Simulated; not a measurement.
# Tl2Ga4, r2SCAN: a self-consistent calculation at fixed positions

Program: an electronic-structure code (development build), plane waves with its own PAW datasets. The cell is a known structure type with other elements put in, then strained and with its atoms displaced. It was generated, and needn't be a real material.

## Input

Lengths are in Å, energies in eV and positions fractional. Keys for the starting density, mixing and convergence are left out.

```yaml
crystal:
  lattice:
    - [0.0156, 5.164664, -0.011719]
    - [0.039936, -2.593145, 4.750894]
    - [4.482482, 2.595895, 0.039121]
  atoms:
    - { symbol: Tl, position: [0.018975, 0.004076, 0.993984] }
    - { symbol: Tl, position: [0.281212, 0.515496, 0.49266] }
    - { symbol: Ga, position: [0.655007, 0.970911, 0.679223] }
    - { symbol: Ga, position: [0.3128, 0.986768, 0.326967] }
    - { symbol: Ga, position: [0.555552, 0.445796, 0.850721] }
    - { symbol: Ga, position: [0.903909, 0.498038, 0.186222] }
kpoints:
  mp_grid: { grid: [5, 4, 4], shift: [0.0, 0.0, 0.5] }
magnetization:
  spin_polarized: false
scf:
  occupations: { method: fermi_dirac }
  lower_state_search: "off"
hamiltonian:
  pseudopotentials: { kind: paw }
  xc: r2scan
basis:
  ecutwfc: 500
```

## Result

- Free energy: -38075.4986 eV per cell, -6345.9164 eV per atom (its zero depends on the PAW datasets)
- Energy extrapolated to zero smearing: -38075.4601 eV per cell
- Valence electrons: 78
- k-points at the start of the run: 40
- Spin: not polarised

Electrons near each atom are the smooth valence density's integral over a sphere (radii in Å: Tl 1.40, Ga 1.40). The spheres may overlap, only waves up to 11 Å⁻¹ are summed, and the values aren't ionic charges.

| Atom | Electrons |
|---|---|
| Tl 1 | 11.51 |
| Tl 2 | 11.50 |
| Ga 3 | 12.00 |
| Ga 4 | 12.03 |
| Ga 5 | 12.07 |
| Ga 6 | 11.99 |

Long-wave Fourier components of the smooth valence density, as its integral over the cell times exp(-iG·r), in electrons:

| h k l | d, Å | Re | Im |
|---|---|---|---|
| 0 1 0 | 4.744 | 0.45 | -0.20 |
| 0 0 1 | 4.474 | 0.93 | -1.12 |
| 1 0 1 | 4.064 | -1.53 | -4.23 |
| 1 -1 0 | 4.059 | 0.20 | -4.08 |
| 1 -1 1 | 4.045 | -2.94 | -0.51 |
| 1 0 0 | 4.016 | -3.94 | -1.32 |
| 0 1 1 | 3.288 | -0.70 | -1.76 |
| 0 1 -1 | 3.223 | -4.07 | -6.11 |
| 1 -2 0 | 2.598 | 2.14 | 6.54 |
| 1 1 1 | 2.592 | -6.40 | 2.91 |
| 2 -1 1 | 2.582 | -0.11 | 1.85 |
| 1 -2 1 | 2.577 | -6.51 | 3.71 |
| 1 1 0 | 2.563 | 0.50 | -2.18 |
| 1 0 2 | 2.508 | 19.4 | -21.0 |

This state isn't known to be the ground state.
